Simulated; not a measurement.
# ErRu2Si2, r2SCAN: a self-consistent calculation at fixed positions

Program: an electronic-structure code (development build), plane waves with its own PAW datasets. The cell is a known structure type with other elements put in, at an estimated volume. It was generated, and needn't be a real material.

## Input

Lengths are in Å, energies in eV and positions fractional. Keys for the starting density, mixing and convergence are left out.

```yaml
crystal:
  lattice:
    - [0.0, 4.19256329, 0.0]
    - [4.19256329, 0.0, 0.0]
    - [2.09628114, 2.09628114, -4.77562485]
  atoms:
    - { symbol: Er, position: [0.0, 0.0, 0.0] }
    - { symbol: Ru, position: [0.75, 0.25, 0.5] }
    - { symbol: Ru, position: [0.25, 0.75, 0.5] }
    - { symbol: Si, position: [0.278, 0.278, 0.444] }
    - { symbol: Si, position: [0.722, 0.722, 0.556] }
kpoints:
  mp_grid: { grid: [5, 5, 4], shift: [0.5, 0.5, 0.5] }
magnetization:
  spin_polarized: true
scf:
  occupations: { method: fermi_dirac }
hamiltonian:
  pseudopotentials: { kind: paw }
  xc: r2scan
basis:
  ecutwfc: 500
```

## Result

- Free energy: -25156.7262 eV per cell, -5031.3452 eV per atom (its zero depends on the PAW datasets)
- Energy extrapolated to zero smearing: -25156.6409 eV per cell
- Valence electrons: 62
- k-points at the start of the run: 50 (the crystal's symmetry wasn't imposed)
- Spin: collinear
- Total spin moment of the cell: about 3.7 μB

Electrons near each atom are the smooth valence density's integral over a sphere (radii in Å: Er 1.40, Ru 1.40, Si 1.40). The spheres may overlap, only waves up to 11 Å⁻¹ are summed, and the values aren't ionic charges. The spin moments are the program's own, from other spheres that don't overlap.

| Atom | Electrons | Spin moment, μB |
|---|---|---|
| Er 1 | 19.89 | 2.86 |
| Ru 2 | 16.25 | 0.25 |
| Ru 3 | 16.25 | 0.25 |
| Si 4 | 5.26 | 0.02 |
| Si 5 | 5.26 | 0.02 |

Long-wave Fourier components of the smooth valence density, as its integral over the cell times exp(-iG·r), in electrons:

| h k l | d, Å | Re | Im |
|---|---|---|---|
| 0 0 1 | 4.776 | -12.6 | 0.00 |
| 0 1 0 | 3.839 | 15.9 | 0.00 |
| 1 0 0 | 3.839 | 15.9 | 0.00 |
| 0 1 1 | 3.839 | 15.9 | 0.00 |
| 1 0 1 | 3.839 | 15.9 | 0.00 |
| 1 -1 0 | 2.965 | -2.98 | 0.00 |
| 1 1 1 | 2.965 | -2.98 | 0.00 |
| 0 1 -1 | 2.535 | 13.2 | 0.00 |
| 1 0 -1 | 2.535 | 13.2 | 0.00 |
| 0 1 2 | 2.535 | 13.2 | 0.00 |
| 1 0 2 | 2.535 | 13.2 | 0.00 |
| 1 1 0 | 2.519 | 27.8 | 0.00 |
| 1 -1 1 | 2.519 | 27.8 | 0.00 |
| 1 -1 -1 | 2.519 | 27.8 | 0.00 |

This state isn't known to be the ground state. An open f shell has many self-consistent states, and a run often ends in a higher one.
